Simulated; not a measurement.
# P2Ni2Y, PBE +U: a self-consistent calculation at fixed positions

Program: an electronic-structure code (development build), plane waves with its own PAW datasets. The cell is a known structure type with other elements put in, at an estimated volume. It was generated, and needn't be a real material.

## Input

Lengths are in Å, energies in eV and positions fractional. Keys for the starting density, mixing and convergence are left out.

```yaml
crystal:
  lattice:
    - [0.0, 3.89912158, 0.0]
    - [3.89912158, 0.0, 0.0]
    - [1.9495613, 1.9495613, -4.68775811]
  atoms:
    - { symbol: P, position: [0.3748, 0.3748, 0.2504] }
    - { symbol: P, position: [0.6252, 0.6252, 0.7496] }
    - { symbol: Ni, position: [0.75, 0.25, 0.5], spin: 2.0 }
    - { symbol: Ni, position: [0.25, 0.75, 0.5], spin: 2.0 }
    - { symbol: "Y", position: [0.0, 0.0, 0.0] }
kpoints:
  mp_grid: { grid: [5, 5, 4], shift: [0.0, 0.0, 0.0] }
magnetization:
  spin_polarized: true
scf:
  occupations: { method: fermi_dirac }
  lower_state_search: "off"
hamiltonian:
  pseudopotentials: { kind: paw }
  xc: pbe
  hubbard:
    projectors: all-electron-ortho-atomic
    sites: [{ species: Ni, l: d, u: 2.59, j: 0.57 }]
basis:
  ecutwfc: 420
```

## Result

- Free energy: -17042.7887 eV per cell, -3408.5577 eV per atom (its zero depends on the PAW datasets)
- Energy extrapolated to zero smearing: -17042.7601 eV per cell
- Valence electrons: 57
- k-points at the start of the run: 33
- Spin: collinear, with every site's spin moment under 0.01 μB

Electrons near each atom are the smooth valence density's integral over a sphere (radii in Å: P 1.39, Ni 1.38, Y 1.40). The spheres may overlap, only waves up to 11 Å⁻¹ are summed, and the values aren't ionic charges.

| Atom | Electrons |
|---|---|
| P 1 | 4.98 |
| P 2 | 4.98 |
| Ni 3 | 18.22 |
| Ni 4 | 18.22 |
| Y 5 | 8.94 |

Long-wave Fourier components of the smooth valence density, as its integral over the cell times exp(-iG·r), in electrons:

| h k l | d, Å | Re | Im |
|---|---|---|---|
| 0 0 1 | 4.688 | -24.1 | 0.00 |
| 0 1 0 | 3.600 | 2.89 | 0.00 |
| 0 1 1 | 3.600 | 2.89 | 0.00 |
| 1 0 0 | 3.600 | 2.89 | 0.00 |
| 1 0 1 | 3.600 | 2.89 | 0.00 |
| 1 1 1 | 2.757 | -18.7 | 0.00 |
| 1 -1 0 | 2.757 | -18.7 | 0.00 |
| 0 1 2 | 2.439 | 5.36 | 0.00 |
| 0 1 -1 | 2.439 | 5.36 | 0.00 |
| 1 0 2 | 2.439 | 5.36 | 0.00 |
| 1 0 -1 | 2.439 | 5.36 | 0.00 |
| 1 1 2 | 2.377 | 27.7 | 0.00 |
| 1 1 0 | 2.377 | 27.7 | 0.00 |
| 1 -1 1 | 2.377 | 27.7 | 0.00 |

This state isn't known to be the ground state.
